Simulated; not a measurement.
# Rb2F6Pt, a composed functional: a self-consistent calculation at fixed positions

Program: an electronic-structure code (development build), plane waves with its own PAW datasets. The cell is a known structure type with other elements put in, at an estimated volume. It was generated, and needn't be a real material.

## Input

Lengths are in Å, energies in eV and positions fractional. Keys for the starting density, mixing and convergence are left out.

```yaml
crystal:
  lattice:
    - [0.0, 4.364898, 4.364898]
    - [4.364898, 0.0, 4.364898]
    - [4.364898, 4.364898, 0.0]
  atoms:
    - { symbol: Rb, position: [0.25, 0.25, 0.25] }
    - { symbol: Rb, position: [0.75, 0.75, 0.75] }
    - { symbol: F, position: [0.2392, 0.2392, 0.7608] }
    - { symbol: F, position: [0.7608, 0.7608, 0.2392] }
    - { symbol: F, position: [0.7608, 0.2392, 0.2392] }
    - { symbol: F, position: [0.2392, 0.7608, 0.7608] }
    - { symbol: F, position: [0.2392, 0.7608, 0.2392] }
    - { symbol: F, position: [0.7608, 0.2392, 0.7608] }
    - { symbol: Pt, position: [0.0, 0.0, 0.0] }
kpoints:
  mp_grid: { grid: [4, 4, 4], shift: [0.0, 0.0, 0.0] }
magnetization:
  spin_polarized: false
scf:
  occupations: { method: fermi_dirac }
  lower_state_search: "off"
hamiltonian:
  pseudopotentials: { kind: paw }
  xc: { exchange: r2scan, correlation: pbe }
basis:
  ecutwfc: 500
```

## Result

- Free energy: -23951.7044 eV per cell, -2661.3005 eV per atom (its zero depends on the PAW datasets)
- Energy extrapolated to zero smearing: -23951.7044 eV per cell
- Valence electrons: 78
- k-points at the start of the run: 8
- Spin: not polarised

Electrons near each atom are the smooth valence density's integral over a sphere (radii in Å: Rb 1.40, F 0.96, Pt 1.40). The spheres may overlap, only waves up to 11 Å⁻¹ are summed, and the values aren't ionic charges.

| Atom | Electrons |
|---|---|
| Rb 1 | 7.46 |
| Rb 2 | 7.46 |
| F 3 | 6.66 |
| F 4 | 6.66 |
| F 5 | 6.66 |
| F 6 | 6.66 |
| F 7 | 6.66 |
| F 8 | 6.66 |
| Pt 9 | 16.72 |

Long-wave Fourier components of the smooth valence density, as the integral over the cell of the density times exp(-iG·r), in electrons:

| h k l | d, Å | Re | Im |
|---|---|---|---|
| 1 1 1 | 5.040 | 17.0 | 0.00 |
| 0 0 1 | 5.040 | 17.0 | 0.00 |
| 0 1 0 | 5.040 | 17.0 | 0.00 |
| 1 0 0 | 5.040 | 17.0 | 0.00 |
| 0 1 1 | 4.365 | 14.4 | 0.00 |
| 1 0 1 | 4.365 | 14.4 | 0.00 |
| 1 1 0 | 4.365 | 14.4 | 0.00 |
| 0 1 -1 | 3.086 | 8.54 | 0.00 |
| 1 0 -1 | 3.086 | 8.54 | 0.00 |
| 1 1 2 | 3.086 | 8.54 | 0.00 |
| 1 2 1 | 3.086 | 8.54 | 0.00 |
| 1 -1 0 | 3.086 | 8.54 | 0.00 |
| 2 1 1 | 3.086 | 8.54 | 0.00 |
| 0 2 1 | 2.632 | 8.65 | 0.00 |

This state isn't known to be the ground state.
